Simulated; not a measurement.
# Fe4C4O12, PBE +U: a self-consistent calculation at fixed positions

Program: an electronic-structure code (development build), plane waves with its own PAW datasets. The cell matches entry 9015828 of the Crystallography Open Database, at 0.993 times its volume per atom.

## Input

Lengths are in Å, energies in eV and positions fractional. Keys for the starting density, mixing and convergence are left out.

```yaml
crystal:
  lattice:
    - [2.25335137, 1.30096878, 4.47445359]
    - [-4.50670275, 2.60193755, 8.94890718]
    - [0.0, -2.60194753, 4.47445359]
  atoms:
    - { symbol: Fe, position: [0.0, 0.0, 0.0] }
    - { symbol: Fe, position: [0.0, 0.5, 0.0] }
    - { symbol: Fe, position: [0.5, 0.25, 0.5] }
    - { symbol: Fe, position: [0.5, 0.75, 0.5] }
    - { symbol: C, position: [0.25, 0.125, 0.25] }
    - { symbol: C, position: [0.25, 0.625, 0.25] }
    - { symbol: C, position: [0.75, 0.375, 0.75] }
    - { symbol: C, position: [0.75, 0.875, 0.75] }
    - { symbol: O, position: [0.528, 0.486, 0.25] }
    - { symbol: O, position: [0.528, 0.986, 0.25] }
    - { symbol: O, position: [0.25, 0.264, 0.972] }
    - { symbol: O, position: [0.25, 0.764, 0.972] }
    - { symbol: O, position: [0.972, 0.125, 0.528] }
    - { symbol: O, position: [0.972, 0.625, 0.528] }
    - { symbol: O, position: [0.472, 0.014, 0.75] }
    - { symbol: O, position: [0.472, 0.514, 0.75] }
    - { symbol: O, position: [0.75, 0.236, 0.028] }
    - { symbol: O, position: [0.75, 0.736, 0.028] }
    - { symbol: O, position: [0.028, 0.375, 0.472] }
    - { symbol: O, position: [0.028, 0.875, 0.472] }
kpoints:
  mp_grid: { grid: [5, 3, 5], shift: [0.5, 0.5, 0.5] }
magnetization:
  spin_polarized: true
scf:
  occupations: { method: gaussian, width: 0.0595 }
hamiltonian:
  pseudopotentials: { kind: paw }
  xc: pbe
  hubbard:
    projectors: all-electron-ortho-atomic
    sites: [{ species: Fe, l: d, u_eff: 2.3 }]
basis:
  ecutwfc: 420
```

## Result

- Free energy: -25721.9728 eV per cell, -1286.0986 eV per atom (its zero depends on the PAW datasets)
- Energy extrapolated to zero smearing: -25721.9728 eV per cell
- Valence electrons: 152
- k-points at the start of the run: 38 (the crystal's symmetry wasn't imposed)
- Spin: collinear
- Total spin moment of the cell: about 0.0 μB

Electrons near each atom are the smooth valence density's integral over a sphere (radii in Å: Fe 1.40, C 1.06, O 0.95). The spheres may overlap, only waves up to 11 Å⁻¹ are summed, and the values aren't ionic charges. The spin moments are the program's own, from other spheres that don't overlap.

| Atom | Electrons | Spin moment, μB |
|---|---|---|
| Fe 1 | 16.20 | 3.25 |
| Fe 2 | 16.20 | 3.25 |
| Fe 3 | 16.20 | -3.25 |
| Fe 4 | 16.20 | -3.25 |
| C 5 | 6.42 | 0.00 |
| C 6 | 6.42 | 0.00 |
| C 7 | 6.42 | 0.00 |
| C 8 | 6.42 | 0.00 |
| O 9 | 6.12 | 0.00 |
| O 10 | 6.12 | 0.00 |
| O 11 | 6.12 | 0.00 |
| O 12 | 6.12 | 0.00 |
| O 13 | 6.12 | 0.00 |
| O 14 | 6.12 | 0.00 |
| O 15 | 6.12 | 0.00 |
| O 16 | 6.12 | 0.00 |
| O 17 | 6.12 | 0.00 |
| O 18 | 6.12 | 0.00 |
| O 19 | 6.12 | 0.00 |
| O 20 | 6.12 | 0.00 |

Long-wave Fourier components of the smooth valence density, as its integral over the cell times exp(-iG·r), in electrons:

| h k l | d, Å | Re | Im |
|---|---|---|---|
| 1 1 1 | 4.424 | 0.00 | -0.04 |
| 0 1 1 | 4.025 | 0.00 | 0.03 |
| 1 1 0 | 4.025 | 0.00 | -0.05 |
| 1 0 0 | 3.748 | -0.04 | 0.00 |
| 0 2 0 | 3.748 | 0.07 | 0.00 |
| 0 0 1 | 3.748 | -0.03 | 0.00 |
| 1 3 1 | 3.442 | 0.00 | -0.04 |
| 0 2 1 | 3.374 | 26.6 | 0.00 |
| 1 0 1 | 3.374 | 26.7 | 0.00 |
| 1 2 0 | 3.374 | 26.8 | 0.00 |
| 0 1 -1 | 2.933 | 0.00 | 0.03 |
| 1 3 0 | 2.586 | 0.00 | 0.10 |
| 1 2 2 | 2.545 | 58.0 | 0.00 |
| 1 4 1 | 2.545 | 58.2 | 0.00 |

This state isn't known to be the ground state.
